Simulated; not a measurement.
# S8Nd4Cu4, PBE: a self-consistent calculation at fixed positions

Program: an electronic-structure code (development build), plane waves with its own PAW datasets. The cell is a known structure type with other elements put in, then strained and with its atoms displaced. It was generated, and needn't be a real material.

## Input

Lengths are in Å, energies in eV and positions fractional. Keys for the starting density, mixing and convergence are left out.

```yaml
crystal:
  lattice:
    - [6.592836, 0.022175, 0.161891]
    - [0.024587, 7.026192, 0.076]
    - [-0.71912, 0.06909, 6.811721]
  atoms:
    - { symbol: S, position: [0.576531, 0.268607, 0.015655] }
    - { symbol: S, position: [0.423463, 0.773046, 0.506454] }
    - { symbol: S, position: [0.423284, 0.73725, 0.997483] }
    - { symbol: S, position: [0.576643, 0.223997, 0.502392] }
    - { symbol: S, position: [0.082437, 0.389666, 0.286183] }
    - { symbol: S, position: [0.899986, 0.894153, 0.221361] }
    - { symbol: S, position: [0.903514, 0.601207, 0.726626] }
    - { symbol: S, position: [0.088236, 0.11157, 0.781028] }
    - { symbol: Nd, position: [0.322549, 0.044894, 0.205134] }
    - { symbol: Nd, position: [0.68247, 0.547481, 0.303163] }
    - { symbol: Nd, position: [0.680111, 0.951556, 0.792627] }
    - { symbol: Nd, position: [0.311733, 0.447911, 0.684785] }
    - { symbol: Cu, position: [0.085878, 0.668021, 0.04891] }
    - { symbol: Cu, position: [0.936434, 0.162971, 0.449713] }
    - { symbol: Cu, position: [0.938458, 0.341729, 0.958215] }
    - { symbol: Cu, position: [0.071124, 0.833136, 0.537868] }
kpoints:
  mp_grid: { grid: [3, 3, 3], shift: [0.0, 0.5, 0.5] }
magnetization:
  spin_polarized: false
scf:
  occupations: { method: fermi_dirac }
  lower_state_search: "off"
hamiltonian:
  pseudopotentials: { kind: paw }
  xc: pbe
basis:
  ecutwfc: 420
```

## Result

- Free energy: -63056.2225 eV per cell, -3941.0139 eV per atom (its zero depends on the PAW datasets)
- Energy extrapolated to zero smearing: -63054.9641 eV per cell
- Valence electrons: 180
- k-points at the start of the run: 14
- Spin: not polarised

Electrons near each atom are the smooth valence density's integral over a sphere (radii in Å: S 1.32, Nd 1.40, Cu 1.40). The spheres may overlap, only waves up to 11 Å⁻¹ are summed, and the values aren't ionic charges.

| Atom | Electrons |
|---|---|
| S 1 | 5.42 |
| S 2 | 5.48 |
| S 3 | 5.46 |
| S 4 | 5.48 |
| S 5 | 5.48 |
| S 6 | 5.38 |
| S 7 | 5.39 |
| S 8 | 5.39 |
| Nd 9 | 11.55 |
| Nd 10 | 11.53 |
| Nd 11 | 11.53 |
| Nd 12 | 11.52 |
| Cu 13 | 18.57 |
| Cu 14 | 18.71 |
| Cu 15 | 18.64 |
| Cu 16 | 18.58 |

Long-wave Fourier components of the smooth valence density, as its integral over the cell times exp(-iG·r), in electrons:

| h k l | d, Å | Re | Im |
|---|---|---|---|
| 0 1 0 | 7.025 | 0.27 | 0.37 |
| 0 0 1 | 6.826 | -2.21 | -2.46 |
| 1 0 0 | 6.573 | 44.0 | -2.60 |
| 0 1 1 | 4.948 | -21.1 | -0.15 |
| 1 0 -1 | 4.938 | 0.07 | 0.33 |
| 0 1 -1 | 4.845 | -20.8 | 0.91 |
| 1 1 0 | 4.821 | 14.9 | -0.65 |
| 1 -1 0 | 4.779 | -17.6 | 1.67 |
| 1 0 1 | 4.555 | -0.49 | -1.45 |
| 1 -1 -1 | 4.056 | -11.8 | 0.41 |
| 1 1 -1 | 4.024 | -10.3 | 1.97 |
| 1 1 1 | 3.857 | -45.2 | -3.08 |
| 1 -1 1 | 3.787 | -48.6 | 1.42 |
| 0 2 0 | 3.513 | -13.7 | 1.35 |

This state isn't known to be the ground state.
